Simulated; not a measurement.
# Ni4Th2, PBEsol +U with spin-orbit coupling: a self-consistent calculation at fixed positions

Program: an electronic-structure code (development build), plane waves with its own PAW datasets. The cell matches entry 1522563 of the Crystallography Open Database, at 0.972 times its volume per atom.

## Input

Lengths are in Å, energies in eV and positions fractional. Keys for the starting density, mixing and convergence are left out.

```yaml
crystal:
  lattice:
    - [3.92327215, 0.0, 3.79447787]
    - [-1.96163608, 3.39765276, 0.0]
    - [3.92327215, 0.0, -3.79447787]
  atoms:
    - { symbol: Ni, position: [0.41665, 0.6667, 0.91665], spin: 2, spin_axis: [0.71881, 0.0, -0.69521] }
    - { symbol: Ni, position: [0.91665, 0.6667, 0.41665], spin: 2, spin_axis: [0.71881, 0.0, -0.69521] }
    - { symbol: Ni, position: [0.0833, 0.3333, 0.5833], spin: 2, spin_axis: [0.71881, 0.0, -0.69521] }
    - { symbol: Ni, position: [0.5833, 0.3333, 0.0833], spin: 2, spin_axis: [0.71881, 0.0, -0.69521] }
    - { symbol: Th, position: [0.0, 0.0, 0.0] }
    - { symbol: Th, position: [0.5, 0.0, 0.5] }
kpoints:
  mp_grid: { grid: [4, 5, 4], shift: [0.5, 0.0, 0.5] }
magnetization:
  noncollinear: true
  spin_orbit: true
scf:
  occupations: { method: fermi_dirac }
hamiltonian:
  pseudopotentials: { kind: paw_fr }
  xc: pbesol
  hubbard:
    projectors: all-electron-ortho-atomic
    sites: [{ species: Ni, l: d, u_eff: 3.72 }]
basis:
  ecutwfc: 420
```

## Result

- Free energy: -49471.7618 eV per cell, -8245.2936 eV per atom (its zero depends on the PAW datasets)
- Energy extrapolated to zero smearing: -49471.6736 eV per cell
- Valence electrons: 96
- k-points at the start of the run: 80
- Spin: spinor wavefunctions, with every site's spin moment under 0.01 μB

Electrons near each atom are the smooth valence density's integral over a sphere (radii in Å: Ni 1.38, Th 1.40). The spheres may overlap, only waves up to 11 Å⁻¹ are summed, and the values aren't ionic charges.

| Atom | Electrons |
|---|---|
| Ni 1 | 18.14 |
| Ni 2 | 18.14 |
| Ni 3 | 18.14 |
| Ni 4 | 18.14 |
| Th 5 | 8.57 |
| Th 6 | 8.57 |

Eigenvalues of the Hubbard occupation matrices (spin and orbital together):

- Ni 1 3d: 0.86 0.86 0.88 0.88 0.89 0.89 0.92 0.92 0.92 0.92
- Ni 2 3d: 0.86 0.86 0.88 0.88 0.89 0.89 0.92 0.92 0.92 0.92
- Ni 3 3d: 0.86 0.86 0.88 0.88 0.89 0.89 0.92 0.92 0.92 0.92
- Ni 4 3d: 0.86 0.86 0.88 0.88 0.89 0.89 0.92 0.92 0.92 0.92

Long-wave Fourier components of the smooth valence density, as its integral over the cell times exp(-iG·r), in electrons:

| h k l | d, Å | Re | Im |
|---|---|---|---|
| 1 0 -1 | 3.795 | -48.9 | 0.00 |
| 1 -1 1 | 3.398 | -19.3 | -0.01 |
| 1 0 1 | 3.398 | -19.3 | -0.01 |
| 0 1 0 | 3.398 | -19.3 | 0.00 |
| 0 1 -2 | 2.531 | 30.0 | -0.01 |
| 2 -1 0 | 2.531 | 30.0 | 0.01 |
| 0 0 2 | 2.531 | 30.0 | 0.01 |
| 2 0 0 | 2.531 | 30.0 | 0.01 |
| 1 1 -1 | 2.531 | 29.9 | 0.00 |
| 1 -1 -1 | 2.531 | 29.9 | 0.00 |
| 2 -1 2 | 1.962 | 43.1 | 0.03 |
| 1 -2 1 | 1.962 | 43.1 | 0.01 |
| 1 1 1 | 1.962 | 43.1 | 0.01 |
| 2 0 -2 | 1.897 | 41.4 | 0.00 |

This state isn't known to be the ground state.
